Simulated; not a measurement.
# Rb3Cl6Lu, a composed functional: a self-consistent calculation at fixed positions

Program: an electronic-structure code (development build), plane waves with its own PAW datasets. The cell is a known structure type with other elements put in, then strained and with its atoms displaced. It was generated, and needn't be a real material.

## Input

Lengths are in Å, energies in eV and positions fractional. Keys for the starting density, mixing and convergence are left out.

```yaml
crystal:
  lattice:
    - [0.052353, 5.289891, 5.625975]
    - [5.339225, 0.133526, 5.544803]
    - [5.361098, 5.230591, 0.111653]
  atoms:
    - { symbol: Rb, position: [0.237003, 0.256434, 0.2602] }
    - { symbol: Rb, position: [0.737599, 0.751264, 0.761915] }
    - { symbol: Rb, position: [0.484111, 0.528269, 0.499297] }
    - { symbol: Cl, position: [0.217973, 0.790475, 0.775898] }
    - { symbol: Cl, position: [0.75809, 0.230714, 0.78027] }
    - { symbol: Cl, position: [0.779198, 0.244575, 0.216042] }
    - { symbol: Cl, position: [0.223079, 0.783621, 0.23609] }
    - { symbol: Cl, position: [0.763226, 0.786917, 0.216415] }
    - { symbol: Cl, position: [0.243263, 0.205824, 0.780149] }
    - { symbol: Lu, position: [0.993843, 0.999475, 0.998805] }
kpoints:
  mp_grid: { grid: [3, 3, 3], shift: [0.5, 0.0, 0.5] }
magnetization:
  spin_polarized: false
scf:
  occupations: { method: fermi_dirac }
  lower_state_search: "off"
hamiltonian:
  pseudopotentials: { kind: paw }
  xc: { exchange: r2scan, correlation: pbesol }
basis:
  ecutwfc: 500
```

## Result

- Free energy: -31151.6865 eV per cell, -3115.1686 eV per atom (its zero depends on the PAW datasets)
- Energy extrapolated to zero smearing: -31151.6865 eV per cell
- Valence electrons: 94
- k-points at the start of the run: 14
- Spin: not polarised

Electrons near each atom are the smooth valence density's integral over a sphere (radii in Å: Rb 1.40, Cl 1.28, Lu 1.40). The spheres may overlap, only waves up to 11 Å⁻¹ are summed, and the values aren't ionic charges.

| Atom | Electrons |
|---|---|
| Rb 1 | 7.43 |
| Rb 2 | 7.44 |
| Rb 3 | 7.58 |
| Cl 4 | 6.41 |
| Cl 5 | 6.38 |
| Cl 6 | 6.34 |
| Cl 7 | 6.37 |
| Cl 8 | 6.34 |
| Cl 9 | 6.31 |
| Lu 10 | 23.29 |

Long-wave Fourier components of the smooth valence density, as its integral over the cell times exp(-iG·r), in electrons:

| h k l | d, Å | Re | Im |
|---|---|---|---|
| 1 1 1 | 6.285 | 19.4 | 1.40 |
| 1 0 0 | 6.202 | 19.5 | 0.24 |
| 0 0 1 | 6.114 | 21.5 | 0.11 |
| 0 1 0 | 6.077 | 21.7 | 1.07 |
| 1 1 0 | 5.527 | 27.3 | -1.43 |
| 0 1 1 | 5.324 | 27.1 | 0.53 |
| 1 0 1 | 5.191 | 26.5 | 1.74 |
| 2 1 1 | 3.853 | 26.3 | 1.80 |
| 1 2 1 | 3.844 | 27.0 | -0.14 |
| 1 0 -1 | 3.824 | 26.8 | 4.19 |
| 1 1 2 | 3.743 | 26.4 | 1.32 |
| 0 1 -1 | 3.717 | 26.9 | -1.96 |
| 1 -1 0 | 3.691 | 26.1 | 0.86 |
| 2 2 1 | 3.345 | 10.7 | 2.20 |

This state isn't known to be the ground state.
